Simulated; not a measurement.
# Ti8O23PSr8, r2SCAN: a self-consistent calculation at fixed positions

Program: an electronic-structure code (development build), plane waves with its own PAW datasets. The cell is a crystal's, with a point defect. It was generated, and needn't be a real material.

## Input

Lengths are in Å, energies in eV and positions fractional. Keys for the starting density, mixing and convergence are left out.

```yaml
crystal:
  lattice:
    - [7.92297103, 0.0, 0.0]
    - [0.0, 7.92297103, 0.0]
    - [0.0, 0.0, 7.92297103]
  atoms:
    - { symbol: Ti, position: [0.0, 0.0, 0.0] }
    - { symbol: Ti, position: [0.0, 0.0, 0.5] }
    - { symbol: Ti, position: [0.0, 0.5, 0.0] }
    - { symbol: Ti, position: [0.0, 0.5, 0.5] }
    - { symbol: Ti, position: [0.5, 0.0, 0.0] }
    - { symbol: Ti, position: [0.5, 0.0, 0.5] }
    - { symbol: Ti, position: [0.5, 0.5, 0.0] }
    - { symbol: Ti, position: [0.5, 0.5, 0.5] }
    - { symbol: O, position: [0.25, 0.0, 0.0] }
    - { symbol: O, position: [0.25, 0.0, 0.5] }
    - { symbol: O, position: [0.25, 0.5, 0.0] }
    - { symbol: O, position: [0.25, 0.5, 0.5] }
    - { symbol: O, position: [0.75, 0.0, 0.0] }
    - { symbol: O, position: [0.75, 0.0, 0.5] }
    - { symbol: O, position: [0.75, 0.5, 0.0] }
    - { symbol: O, position: [0.75, 0.5, 0.5] }
    - { symbol: O, position: [0.0, 0.25, 0.0] }
    - { symbol: O, position: [0.0, 0.25, 0.5] }
    - { symbol: O, position: [0.0, 0.75, 0.0] }
    - { symbol: O, position: [0.0, 0.75, 0.5] }
    - { symbol: O, position: [0.5, 0.25, 0.0] }
    - { symbol: O, position: [0.5, 0.25, 0.5] }
    - { symbol: O, position: [0.5, 0.75, 0.0] }
    - { symbol: O, position: [0.5, 0.75, 0.5] }
    - { symbol: O, position: [0.0, 0.0, 0.25] }
    - { symbol: O, position: [0.0, 0.0, 0.75] }
    - { symbol: O, position: [0.0, 0.5, 0.25] }
    - { symbol: O, position: [0.0, 0.5, 0.75] }
    - { symbol: O, position: [0.5, 0.0, 0.25] }
    - { symbol: O, position: [0.5, 0.0, 0.75] }
    - { symbol: O, position: [0.5, 0.5, 0.25] }
    - { symbol: P, position: [0.5, 0.5, 0.75], spin: 1.0 }
    - { symbol: Sr, position: [0.25, 0.25, 0.25] }
    - { symbol: Sr, position: [0.25, 0.25, 0.75] }
    - { symbol: Sr, position: [0.25, 0.75, 0.25] }
    - { symbol: Sr, position: [0.25, 0.75, 0.75] }
    - { symbol: Sr, position: [0.75, 0.25, 0.25] }
    - { symbol: Sr, position: [0.75, 0.25, 0.75] }
    - { symbol: Sr, position: [0.75, 0.75, 0.25] }
    - { symbol: Sr, position: [0.75, 0.75, 0.75] }
kpoints:
  mp_grid: { grid: [3, 3, 3], shift: [0.0, 0.0, 0.0] }
magnetization:
  spin_polarized: true
scf:
  occupations: { method: gaussian, width: 0.0988 }
hamiltonian:
  pseudopotentials: { kind: paw }
  xc: r2scan
basis:
  ecutwfc: 500
```

## Result

- Free energy: -62379.5305 eV per cell, -1559.4883 eV per atom (its zero depends on the PAW datasets)
- Energy extrapolated to zero smearing: -62379.5181 eV per cell
- Valence electrons: 319
- k-points at the start of the run: 6
- Spin: collinear

Electrons near each atom are the smooth valence density's integral over a sphere (radii in Å: Ti 1.40, O 0.95, P 1.39, Sr 1.40). The spheres may overlap, only waves up to 11 Å⁻¹ are summed, and the values aren't ionic charges. The spin moments are the program's own, from other spheres that don't overlap.

| Atom | Electrons | Spin moment, μB |
|---|---|---|
| Ti 1 | 11.77 | 0.00 |
| Ti 2 | 11.77 | 0.00 |
| Ti 3 | 11.77 | 0.00 |
| Ti 4 | 11.77 | 0.00 |
| Ti 5 | 11.77 | 0.00 |
| Ti 6 | 11.77 | 0.00 |
| Ti 7 | 12.17 | 0.00 |
| Ti 8 | 12.17 | 0.00 |
| O 9 | 5.75 | 0.00 |
| O 10 | 5.75 | 0.00 |
| O 11 | 5.74 | 0.01 |
| O 12 | 5.74 | 0.01 |
| O 13 | 5.75 | 0.00 |
| O 14 | 5.75 | 0.00 |
| O 15 | 5.74 | 0.01 |
| O 16 | 5.74 | 0.01 |
| O 17 | 5.75 | 0.00 |
| O 18 | 5.75 | 0.00 |
| O 19 | 5.75 | 0.00 |
| O 20 | 5.75 | 0.00 |
| O 21 | 5.74 | 0.01 |
| O 22 | 5.74 | 0.01 |
| O 23 | 5.74 | 0.01 |
| O 24 | 5.74 | 0.01 |
| O 25 | 5.75 | 0.00 |
| O 26 | 5.74 | 0.00 |
| O 27 | 5.74 | 0.00 |
| O 28 | 5.75 | 0.00 |
| O 29 | 5.74 | 0.00 |
| O 30 | 5.75 | 0.00 |
| O 31 | 5.72 | 0.03 |
| P 32 | 5.72 | 0.03 |
| Sr 33 | 8.01 | 0.00 |
| Sr 34 | 8.06 | 0.00 |
| Sr 35 | 8.01 | 0.00 |
| Sr 36 | 8.06 | 0.00 |
| Sr 37 | 8.01 | 0.00 |
| Sr 38 | 8.06 | 0.00 |
| Sr 39 | 8.01 | 0.00 |
| Sr 40 | 8.06 | 0.00 |

Long-wave Fourier components of the smooth valence density, as its integral over the cell times exp(-iG·r), in electrons:

| h k l | d, Å | Re | Im |
|---|---|---|---|
| 0 0 1 | 7.923 | 0.00 | -1.38 |
| 0 1 0 | 7.923 | 1.38 | 0.00 |
| 1 0 0 | 7.923 | 1.38 | 0.00 |
| 0 1 1 | 5.602 | 0.00 | 1.74 |
| 0 1 -1 | 5.602 | 0.00 | -1.74 |
| 1 0 1 | 5.602 | 0.00 | 1.74 |
| 1 0 -1 | 5.602 | 0.00 | -1.74 |
| 1 1 0 | 5.602 | -1.64 | 0.00 |
| 1 -1 0 | 5.602 | -1.64 | 0.00 |
| 1 1 1 | 4.574 | 0.00 | -2.00 |
| 1 1 -1 | 4.574 | 0.00 | 2.00 |
| 1 -1 1 | 4.574 | 0.00 | -2.00 |
| 1 -1 -1 | 4.574 | 0.00 | 2.00 |
| 0 0 2 | 3.962 | 63.4 | 0.00 |

This state isn't known to be the ground state.
